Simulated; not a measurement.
# N2, r2SCAN: a self-consistent calculation at fixed positions

Program: an electronic-structure code (development build), plane waves with its own PAW datasets. The system is an isolated atom, molecule or cluster in a periodic box.

## Input

Lengths are in Å, energies in eV and positions fractional. Keys for the starting density, mixing and convergence are left out.

```yaml
crystal:
  lattice:
    - [11.86772, 0.0, 0.0]
    - [0.0, 11.275053, 0.0]
    - [0.0, 0.0, 12.486159]
  atoms:
    - { symbol: "N", position: [0.515481538, 0.499891253, 0.547171855], spin: 1.0 }
    - { symbol: "N", position: [0.484518462, 0.500108747, 0.452828145], spin: 1.0 }
kpoints:
  mp_grid: { grid: [1, 1, 1], shift: [0.0, 0.0, 0.0] }
magnetization:
  spin_polarized: true
scf:
  occupations: { method: fermi_dirac }
hamiltonian:
  pseudopotentials: { kind: paw }
  xc: r2scan
basis:
  ecutwfc: 500
```

## Result

- Free energy: -768.5381 eV per cell, -384.2691 eV per atom (its zero depends on the PAW datasets)
- Energy extrapolated to zero smearing: -768.5381 eV per cell
- Valence electrons: 10
- k-points at the start of the run: 1
- Spin: collinear, with every site's spin moment under 0.01 μB

Electrons near each atom are the smooth valence density's integral over a sphere (radii in Å: N 1.02). The spheres may overlap, only waves up to 11 Å⁻¹ are summed, and the values aren't ionic charges.

| Atom | Electrons |
|---|---|
| N 1 | 5.06 |
| N 2 | 5.06 |

Long-wave Fourier components of the smooth valence density, as its integral over the cell times exp(-iG·r), in electrons:

| h k l | d, Å | Re | Im |
|---|---|---|---|
| 0 0 1 | 12.486 | -9.28 | 0.00 |
| 1 0 0 | 11.868 | -9.65 | 0.00 |
| 0 1 0 | 11.275 | -9.67 | 0.00 |
| 1 0 1 | 8.602 | 8.68 | 0.00 |
| 1 0 -1 | 8.602 | 9.24 | 0.00 |
| 0 1 1 | 8.368 | 8.98 | 0.00 |
| 0 1 -1 | 8.368 | 8.97 | 0.00 |
| 1 1 0 | 8.174 | 9.34 | 0.00 |
| 1 -1 0 | 8.174 | 9.33 | 0.00 |
| 1 1 1 | 6.839 | -8.40 | 0.00 |
| 1 1 -1 | 6.839 | -8.94 | 0.00 |
| 1 -1 1 | 6.839 | -8.39 | 0.00 |
| 1 -1 -1 | 6.839 | -8.95 | 0.00 |
| 0 0 2 | 6.243 | 7.36 | 0.00 |

This state isn't known to be the ground state.
